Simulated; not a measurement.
# Bi6Si2O7, r2SCAN: a self-consistent calculation at fixed positions

Program: an electronic-structure code (development build), plane waves with its own PAW datasets. The cell is a known structure type with other elements put in, at an estimated volume. It was generated, and needn't be a real material.

## Input

Lengths are in Å, energies in eV and positions fractional. Keys for the starting density, mixing and convergence are left out.

```yaml
crystal:
  lattice:
    - [6.181681, 4.037682, 0.0]
    - [6.181681, -4.037682, 0.0]
    - [2.332863, 0.0, -5.853292]
  atoms:
    - { symbol: Bi, position: [0.114, 0.114, 0.951] }
    - { symbol: Bi, position: [0.886, 0.886, 0.049] }
    - { symbol: Bi, position: [0.3578, 0.8732, 0.4211] }
    - { symbol: Bi, position: [0.1268, 0.6422, 0.5789] }
    - { symbol: Bi, position: [0.6422, 0.1268, 0.5789] }
    - { symbol: Bi, position: [0.8732, 0.3578, 0.4211] }
    - { symbol: Si, position: [0.6491, 0.6491, 0.895] }
    - { symbol: Si, position: [0.3509, 0.3509, 0.105] }
    - { symbol: O, position: [0.303, 0.303, 0.887] }
    - { symbol: O, position: [0.697, 0.697, 0.113] }
    - { symbol: O, position: [0.479, 0.143, 0.272] }
    - { symbol: O, position: [0.857, 0.521, 0.728] }
    - { symbol: O, position: [0.521, 0.857, 0.728] }
    - { symbol: O, position: [0.143, 0.479, 0.272] }
    - { symbol: O, position: [0.5, 0.5, 0.0] }
kpoints:
  mp_grid: { grid: [3, 3, 3], shift: [0.5, 0.5, 0.0] }
magnetization:
  spin_polarized: false
scf:
  occupations: { method: fermi_dirac, width: 0.1021 }
  lower_state_search: "off"
hamiltonian:
  pseudopotentials: { kind: paw }
  xc: r2scan
basis:
  ecutwfc: 500
```

## Result

- Free energy: -79720.7032 eV per cell, -5314.7135 eV per atom (its zero depends on the PAW datasets)
- Energy extrapolated to zero smearing: -79720.5897 eV per cell
- Valence electrons: 140
- k-points at the start of the run: 10
- Spin: not polarised

Electrons near each atom are the smooth valence density's integral over a sphere (radii in Å: Bi 1.40, Si 1.40, O 0.95). The spheres may overlap, only waves up to 11 Å⁻¹ are summed, and the values aren't ionic charges.

| Atom | Electrons |
|---|---|
| Bi 1 | 12.81 |
| Bi 2 | 12.81 |
| Bi 3 | 12.74 |
| Bi 4 | 12.74 |
| Bi 5 | 12.74 |
| Bi 6 | 12.74 |
| Si 7 | 6.21 |
| Si 8 | 6.21 |
| O 9 | 5.76 |
| O 10 | 5.76 |
| O 11 | 5.76 |
| O 12 | 5.76 |
| O 13 | 5.76 |
| O 14 | 5.76 |
| O 15 | 5.88 |

Long-wave Fourier components of the smooth valence density, as its integral over the cell times exp(-iG·r), in electrons:

| h k l | d, Å | Re | Im |
|---|---|---|---|
| 1 0 0 | 6.606 | 4.15 | 0.00 |
| 0 1 0 | 6.606 | 4.15 | 0.00 |
| 0 0 1 | 5.853 | -4.49 | 0.00 |
| 1 1 0 | 5.742 | -11.4 | 0.00 |
| 1 1 1 | 5.165 | -3.39 | 0.00 |
| 0 1 1 | 4.933 | 3.57 | 0.00 |
| 1 0 1 | 4.933 | 3.57 | 0.00 |
| 1 -1 0 | 4.038 | -11.5 | 0.00 |
| 0 1 -1 | 3.980 | 5.73 | 0.00 |
| 1 0 -1 | 3.980 | 5.73 | 0.00 |
| 1 2 1 | 3.542 | -2.65 | 0.00 |
| 2 1 1 | 3.542 | -2.65 | 0.00 |
| 1 1 -1 | 3.502 | -0.47 | 0.00 |
| 1 2 0 | 3.459 | 3.74 | 0.00 |

This state isn't known to be the ground state.
